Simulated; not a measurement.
# CsClP2S7F, a composed functional: a self-consistent calculation at fixed positions

Program: an electronic-structure code (development build), plane waves with its own PAW datasets. The cell is a crystal's, with a point defect. It was generated, and needn't be a real material.

## Input

Lengths are in Å, energies in eV and positions fractional. Keys for the starting density, mixing and convergence are left out.

```yaml
crystal:
  lattice:
    - [4.305766, 5.106401, -0.081777]
    - [4.302356, -5.103334, -0.004285]
    - [0.958796, 0.054638, -7.208296]
  atoms:
    - { symbol: Cs, position: [0.914821, 0.104571, 0.004954] }
    - { symbol: Cl, position: [0.487902, 0.511624, 0.486461] }
    - { symbol: P, position: [0.934368, 0.677672, 0.578006] }
    - { symbol: P, position: [0.328773, 0.050537, 0.419953] }
    - { symbol: S, position: [0.686943, 0.656647, 0.764804] }
    - { symbol: S, position: [0.36765, 0.329292, 0.231748] }
    - { symbol: S, position: [0.851462, 0.513784, 0.331616] }
    - { symbol: S, position: [0.467261, 0.153301, 0.653322] }
    - { symbol: S, position: [0.19263, 0.527533, 0.710375] }
    - { symbol: S, position: [0.434051, 0.816927, 0.288928] }
    - { symbol: S, position: [0.008889, 0.983476, 0.496177] }
    - { symbol: F, position: [0.373401, 0.626269, 0.015686] }
kpoints:
  mp_grid: { grid: [3, 3, 3], shift: [0.0, 0.5, 0.5] }
magnetization:
  spin_polarized: false
scf:
  occupations: { method: fermi_dirac }
  lower_state_search: "off"
hamiltonian:
  pseudopotentials: { kind: paw }
  xc:
    exchange: { pbe: { weight: 1.0, kappa: 0.839, mu: 0.1524 } }
    correlation: lyp
total_charge: -1
basis:
  ecutwfc: 420
```

## Result

- Free energy: -15180.1042 eV per cell, -1265.0087 eV per atom (its zero depends on the PAW datasets)
- Energy extrapolated to zero smearing: -15180.0203 eV per cell
- Valence electrons: 76
- k-points at the start of the run: 14
- Spin: not polarised

Electrons near each atom are the smooth valence density's integral over a sphere (radii in Å: Cs 1.40, Cl 1.28, P 1.39, S 1.32, F 0.96). The spheres may overlap, only waves up to 11 Å⁻¹ are summed, and the values aren't ionic charges.

| Atom | Electrons |
|---|---|
| Cs 1 | 6.68 |
| Cl 2 | 6.17 |
| P 3 | 5.15 |
| P 4 | 5.26 |
| S 5 | 5.37 |
| S 6 | 5.22 |
| S 7 | 5.18 |
| S 8 | 5.30 |
| S 9 | 5.08 |
| S 10 | 5.31 |
| S 11 | 5.59 |
| F 12 | 6.59 |

Long-wave Fourier components of the smooth valence density, as its integral over the cell times exp(-iG·r), in electrons:

| h k l | d, Å | Re | Im |
|---|---|---|---|
| 0 0 1 | 7.198 | -11.5 | -1.81 |
| 0 1 0 | 6.546 | -8.54 | 5.46 |
| 1 0 0 | 6.537 | -8.26 | -6.78 |
| 1 0 1 | 5.153 | -2.35 | 4.19 |
| 1 -1 0 | 5.104 | 9.92 | 2.34 |
| 0 1 1 | 5.101 | -2.27 | -2.69 |
| 0 1 -1 | 4.620 | 2.48 | 1.38 |
| 1 0 -1 | 4.577 | 4.43 | -3.26 |
| 1 1 0 | 4.261 | 5.70 | -0.41 |
| 1 -1 1 | 4.194 | -2.49 | 18.7 |
| 1 -1 -1 | 4.134 | -2.32 | 16.2 |
| 1 1 1 | 3.918 | 1.87 | -3.35 |
| 0 0 2 | 3.599 | 4.39 | -1.00 |
| 1 1 -1 | 3.458 | 13.1 | 1.97 |

This state isn't known to be the ground state.
